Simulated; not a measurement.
# K2S8Ce2Si2, a composed functional: a self-consistent calculation at fixed positions

Program: an electronic-structure code (development build), plane waves with its own PAW datasets. The cell matches entry 1531333 of the Crystallography Open Database, at 1.034 times its volume per atom.

## Input

Lengths are in Å, energies in eV and positions fractional. Keys for the starting density, mixing and convergence are left out.

```yaml
crystal:
  lattice:
    - [6.56420429, 0.0, 0.0]
    - [0.0, 6.63529164, 0.0]
    - [-2.63158712, 0.0, 8.33059865]
  atoms:
    - { symbol: K, position: [0.7217, 0.25, 0.9329] }
    - { symbol: K, position: [0.2783, 0.75, 0.0671] }
    - { symbol: S, position: [0.0005, 0.9982, 0.2732] }
    - { symbol: S, position: [0.9995, 0.4982, 0.7268] }
    - { symbol: S, position: [0.9995, 0.0018, 0.7268] }
    - { symbol: S, position: [0.0005, 0.5018, 0.2732] }
    - { symbol: Ce, position: [0.76945, 0.25, 0.44972] }
    - { symbol: Ce, position: [0.23055, 0.75, 0.55028] }
    - { symbol: Si, position: [0.212, 0.25, 0.3124] }
    - { symbol: Si, position: [0.788, 0.75, 0.6876] }
    - { symbol: S, position: [0.4082, 0.25, 0.1634] }
    - { symbol: S, position: [0.5918, 0.75, 0.8366] }
    - { symbol: S, position: [0.3908, 0.25, 0.5621] }
    - { symbol: S, position: [0.6092, 0.75, 0.4379] }
kpoints:
  mp_grid: { grid: [3, 3, 2], shift: [0.0, 0.0, 0.5] }
magnetization:
  spin_polarized: false
scf:
  occupations: { method: fermi_dirac }
  lower_state_search: standard
hamiltonian:
  pseudopotentials: { kind: paw }
  xc: { exchange: r2scan, correlation: pbe }
basis:
  ecutwfc: 500
```

## Result

- Free energy: -24811.3143 eV per cell, -1772.2367 eV per atom (its zero depends on the PAW datasets)
- Energy extrapolated to zero smearing: -24811.0613 eV per cell
- Valence electrons: 98
- k-points at the start of the run: 6
- Spin: not polarised

Electrons near each atom are the smooth valence density's integral over a sphere (radii in Å: K 1.40, S 1.32, Ce 1.40, Si 1.40). The spheres may overlap, only waves up to 11 Å⁻¹ are summed, and the values aren't ionic charges.

| Atom | Electrons |
|---|---|
| K 1 | 7.81 |
| K 2 | 7.81 |
| S 3 | 5.50 |
| S 4 | 5.50 |
| S 5 | 5.50 |
| S 6 | 5.50 |
| Ce 7 | 9.18 |
| Ce 8 | 9.18 |
| Si 9 | 4.16 |
| Si 10 | 4.16 |
| S 11 | 5.49 |
| S 12 | 5.49 |
| S 13 | 5.46 |
| S 14 | 5.46 |

Long-wave Fourier components of the smooth valence density, as the integral over the cell of the density times exp(-iG·r), in electrons:

| h k l | d, Å | Re | Im |
|---|---|---|---|
| 0 0 1 | 8.331 | -14.9 | 0.00 |
| 1 0 0 | 6.259 | 4.85 | 0.00 |
| 1 0 -1 | 5.936 | 2.71 | 0.00 |
| 0 1 1 | 5.190 | -8.21 | 0.00 |
| 0 1 -1 | 5.190 | 8.21 | 0.00 |
| 1 1 0 | 4.553 | 13.6 | 0.00 |
| 1 -1 0 | 4.553 | -13.6 | 0.00 |
| 1 1 -1 | 4.424 | 0.67 | 0.00 |
| 1 -1 -1 | 4.424 | -0.67 | 0.00 |
| 1 0 1 | 4.407 | -10.7 | 0.00 |
| 0 0 2 | 4.165 | 3.44 | 0.00 |
| 1 0 -2 | 4.081 | 4.83 | 0.00 |
| 1 1 1 | 3.671 | 3.65 | 0.00 |
| 1 -1 1 | 3.671 | -3.65 | 0.00 |

This state isn't known to be the ground state. Spin polarisation was switched off, and a magnetic state may lie much lower.
